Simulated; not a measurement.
# Os2O6Nb2F2, a composed functional: a self-consistent calculation at fixed positions

Program: an electronic-structure code (development build), plane waves with its own PAW datasets. The cell is a known structure type with other elements put in, at an estimated volume. It was generated, and needn't be a real material.

## Input

Lengths are in Å, energies in eV and positions fractional. Keys for the starting density, mixing and convergence are left out.

```yaml
crystal:
  lattice:
    - [3.611251, 5.441832, 0.0]
    - [-3.644366, 5.441832, 0.0]
    - [0.313665, 0.415075, 3.704387]
  atoms:
    - { symbol: Os, position: [0.6478, 0.8063, 0.2875] }
    - { symbol: Os, position: [0.3522, 0.1937, 0.7125] }
    - { symbol: O, position: [0.3049, 0.4942, 0.7178] }
    - { symbol: O, position: [0.6951, 0.5058, 0.2822] }
    - { symbol: O, position: [0.396, 0.8862, 0.6806] }
    - { symbol: O, position: [0.604, 0.1138, 0.3194] }
    - { symbol: Nb, position: [0.1629, 0.7815, 0.7345] }
    - { symbol: Nb, position: [0.8371, 0.2185, 0.2655] }
    - { symbol: O, position: [0.079, 0.8547, 0.2483] }
    - { symbol: O, position: [0.921, 0.1453, 0.7517] }
    - { symbol: F, position: [0.848, 0.7577, 0.8282] }
    - { symbol: F, position: [0.152, 0.2423, 0.1718] }
kpoints:
  mp_grid: { grid: [3, 3, 5], shift: [0.0, 0.0, 0.0] }
magnetization:
  spin_polarized: false
scf:
  occupations: { method: tetrahedron }
  lower_state_search: "off"
hamiltonian:
  pseudopotentials: { kind: paw }
  xc: { exchange: b88, correlation: none }
basis:
  ecutwfc: 420
```

## Result

- Free energy: -36577.4981 eV per cell, -3048.1248 eV per atom (its zero depends on the PAW datasets)
- Valence electrons: 108
- k-points at the start of the run: 23
- Spin: not polarised

Electrons near each atom are the smooth valence density's integral over a sphere (radii in Å: Os 1.40, O 0.95, Nb 1.40, F 0.96). The spheres may overlap, only waves up to 11 Å⁻¹ are summed, and the values aren't ionic charges.

| Atom | Electrons |
|---|---|
| Os 1 | 15.37 |
| Os 2 | 15.37 |
| O 3 | 5.91 |
| O 4 | 5.91 |
| O 5 | 5.92 |
| O 6 | 5.92 |
| Nb 7 | 12.51 |
| Nb 8 | 12.51 |
| O 9 | 5.85 |
| O 10 | 5.85 |
| F 11 | 6.80 |
| F 12 | 6.80 |

Long-wave Fourier components of the smooth valence density, as its integral over the cell times exp(-iG·r), in electrons:

| h k l | d, Å | Re | Im |
|---|---|---|---|
| 0 1 0 | 6.045 | 18.4 | 0.00 |
| 1 0 0 | 5.976 | -0.47 | 0.00 |
| 1 1 0 | 5.408 | -5.02 | 0.00 |
| 0 0 1 | 3.704 | -7.04 | 0.00 |
| 1 -1 0 | 3.615 | 5.08 | 0.00 |
| 1 0 1 | 3.352 | 38.2 | 0.00 |
| 1 2 0 | 3.243 | -6.50 | 0.00 |
| 1 1 1 | 3.228 | -13.8 | 0.00 |
| 2 1 0 | 3.211 | 28.4 | 0.00 |
| 0 1 -1 | 3.171 | 1.39 | 0.00 |
| 0 1 1 | 3.147 | -6.47 | 0.00 |
| 0 2 0 | 3.023 | -29.2 | 0.00 |
| 2 0 0 | 2.988 | -14.4 | 0.00 |
| 1 0 -1 | 2.978 | -18.0 | 0.00 |

This state isn't known to be the ground state.
